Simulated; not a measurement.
# Au2Ba2Sb2, r2SCAN: a self-consistent calculation at fixed positions

Program: an electronic-structure code (development build), plane waves with its own PAW datasets. The cell matches entry 1510593 of the Crystallography Open Database, at 0.971 times its volume per atom.

## Input

Lengths are in Å, energies in eV and positions fractional. Keys for the starting density, mixing and convergence are left out.

```yaml
crystal:
  lattice:
    - [4.699149, 0.0, 0.0]
    - [-2.349575, 4.069586, 0.0]
    - [0.0, 0.0, 9.206214]
  atoms:
    - { symbol: Au, position: [0.0, 0.0, 0.0] }
    - { symbol: Au, position: [0.0, 0.0, 0.5] }
    - { symbol: Ba, position: [0.3333, 0.6667, 0.25] }
    - { symbol: Ba, position: [0.6666, 0.3333, 0.75] }
    - { symbol: Sb, position: [0.3333, 0.6667, 0.75] }
    - { symbol: Sb, position: [0.6666, 0.3333, 0.25] }
kpoints:
  mp_grid: { grid: [5, 5, 2], shift: [0.0, 0.0, 0.0] }
magnetization:
  spin_polarized: false
scf:
  occupations: { method: fermi_dirac, width: 0.0258 }
  lower_state_search: "off"
hamiltonian:
  pseudopotentials: { kind: paw }
  xc: r2scan
basis:
  ecutwfc: 500
```

## Result

- Free energy: -51249.8871 eV per cell, -8541.6478 eV per atom (its zero depends on the PAW datasets)
- Energy extrapolated to zero smearing: -51249.8827 eV per cell
- Valence electrons: 88
- k-points at the start of the run: 18
- Spin: not polarised

Electrons near each atom are the smooth valence density's integral over a sphere (radii in Å: Au 1.40, Ba 1.40, Sb 1.40). The spheres may overlap, only waves up to 11 Å⁻¹ are summed, and the values aren't ionic charges.

| Atom | Electrons |
|---|---|
| Au 1 | 17.71 |
| Au 2 | 17.71 |
| Ba 3 | 7.69 |
| Ba 4 | 7.69 |
| Sb 5 | 13.36 |
| Sb 6 | 13.36 |

Long-wave Fourier components of the smooth valence density, as its integral over the cell times exp(-iG·r), in electrons:

| h k l | d, Å | Re | Im |
|---|---|---|---|
| 0 0 2 | 4.603 | -4.88 | 0.00 |
| 0 1 0 | 4.070 | 12.8 | 0.00 |
| 1 0 0 | 4.070 | 12.8 | -0.01 |
| 1 -1 0 | 4.070 | 12.8 | -0.01 |
| 0 1 1 | 3.722 | -9.83 | 0.00 |
| 0 1 -1 | 3.722 | 9.83 | 0.00 |
| 1 0 1 | 3.722 | 9.83 | 0.00 |
| 1 0 -1 | 3.722 | -9.83 | 0.00 |
| 1 -1 1 | 3.722 | -9.83 | 0.00 |
| 1 -1 -1 | 3.722 | 9.83 | 0.00 |
| 0 1 2 | 3.049 | 36.4 | 0.00 |
| 0 1 -2 | 3.049 | 36.4 | 0.00 |
| 1 0 2 | 3.049 | 36.4 | 0.00 |
| 1 0 -2 | 3.049 | 36.4 | 0.00 |

This state isn't known to be the ground state.
